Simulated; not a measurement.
# Ga4ErV2, PBE +U: a self-consistent calculation at fixed positions

Program: an electronic-structure code (development build), plane waves with its own PAW datasets. The cell matches entry 1524857 of the Crystallography Open Database, at 0.989 times its volume per atom.

## Input

Lengths are in Å, energies in eV and positions fractional. Keys for the starting density, mixing and convergence are left out.

```yaml
crystal:
  lattice:
    - [-3.28077218, 3.28077218, 2.60917295]
    - [3.28077218, -3.28077218, 2.60917295]
    - [3.28077218, 3.28077218, -2.60917295]
  atoms:
    - { symbol: Ga, position: [0.302, 0.302, 0.604] }
    - { symbol: Ga, position: [0.302, 0.698, 0.0] }
    - { symbol: Ga, position: [0.698, 0.698, 0.396] }
    - { symbol: Ga, position: [0.698, 0.302, 0.0] }
    - { symbol: Er, position: [0.0, 0.0, 0.0], spin: 3.0 }
    - { symbol: V, position: [0.75, 0.25, 0.5], spin: 2.0 }
    - { symbol: V, position: [0.25, 0.75, 0.5], spin: 2.0 }
kpoints:
  mp_grid: { grid: [5, 5, 4], shift: [0.5, 0.5, 0.0] }
magnetization:
  spin_polarized: true
scf:
  occupations: { method: fermi_dirac }
hamiltonian:
  pseudopotentials: { kind: paw }
  xc: pbe
  hubbard:
    projectors: all-electron-ortho-atomic
    sites:
      - { species: Er, l: f, u_eff: 5.18 }
      - { species: V, l: d, u_eff: 4.48 }
basis:
  ecutwfc: 420
```

## Result

- Free energy: -33038.1605 eV per cell, -4719.7372 eV per atom (its zero depends on the PAW datasets)
- Energy extrapolated to zero smearing: -33038.1039 eV per cell
- Valence electrons: 100
- k-points at the start of the run: 51 (the crystal's symmetry wasn't imposed)
- Spin: collinear
- Total spin moment of the cell: about 3.5 μB

Electrons near each atom are the smooth valence density's integral over a sphere (radii in Å: Ga 1.40, Er 1.40, V 1.40). The spheres may overlap, only waves up to 11 Å⁻¹ are summed, and the values aren't ionic charges. The spin moments are the program's own, from other spheres that don't overlap.

| Atom | Electrons | Spin moment, μB |
|---|---|---|
| Ga 1 | 12.41 | 0.01 |
| Ga 2 | 12.40 | 0.01 |
| Ga 3 | 12.41 | 0.01 |
| Ga 4 | 12.40 | 0.01 |
| Er 5 | 20.00 | 3.08 |
| V 6 | 12.24 | 2.59 |
| V 7 | 12.22 | -2.44 |

Long-wave Fourier components of the smooth valence density, as its integral over the cell times exp(-iG·r), in electrons:

| h k l | d, Å | Re | Im |
|---|---|---|---|
| 0 0 1 | 4.640 | 1.21 | 0.00 |
| 1 -1 0 | 4.640 | 1.21 | 0.00 |
| 1 0 0 | 4.084 | 3.58 | 0.02 |
| 0 1 0 | 4.084 | 3.58 | -0.02 |
| 0 1 -1 | 4.084 | 3.58 | 0.02 |
| 1 0 -1 | 4.084 | 3.58 | -0.02 |
| 1 -1 1 | 3.281 | 2.69 | 0.00 |
| 1 -1 -1 | 3.281 | 2.69 | 0.00 |
| 1 1 -1 | 2.609 | 31.6 | 0.00 |
| 1 0 -2 | 2.558 | 21.1 | 0.01 |
| 0 1 1 | 2.558 | 21.1 | 0.02 |
| 0 1 -2 | 2.558 | 21.1 | -0.01 |
| 1 0 1 | 2.558 | 21.1 | -0.02 |
| 1 -2 0 | 2.558 | 21.1 | -0.01 |

This state isn't known to be the ground state. An open f shell has many self-consistent states, and a run often ends in a higher one.
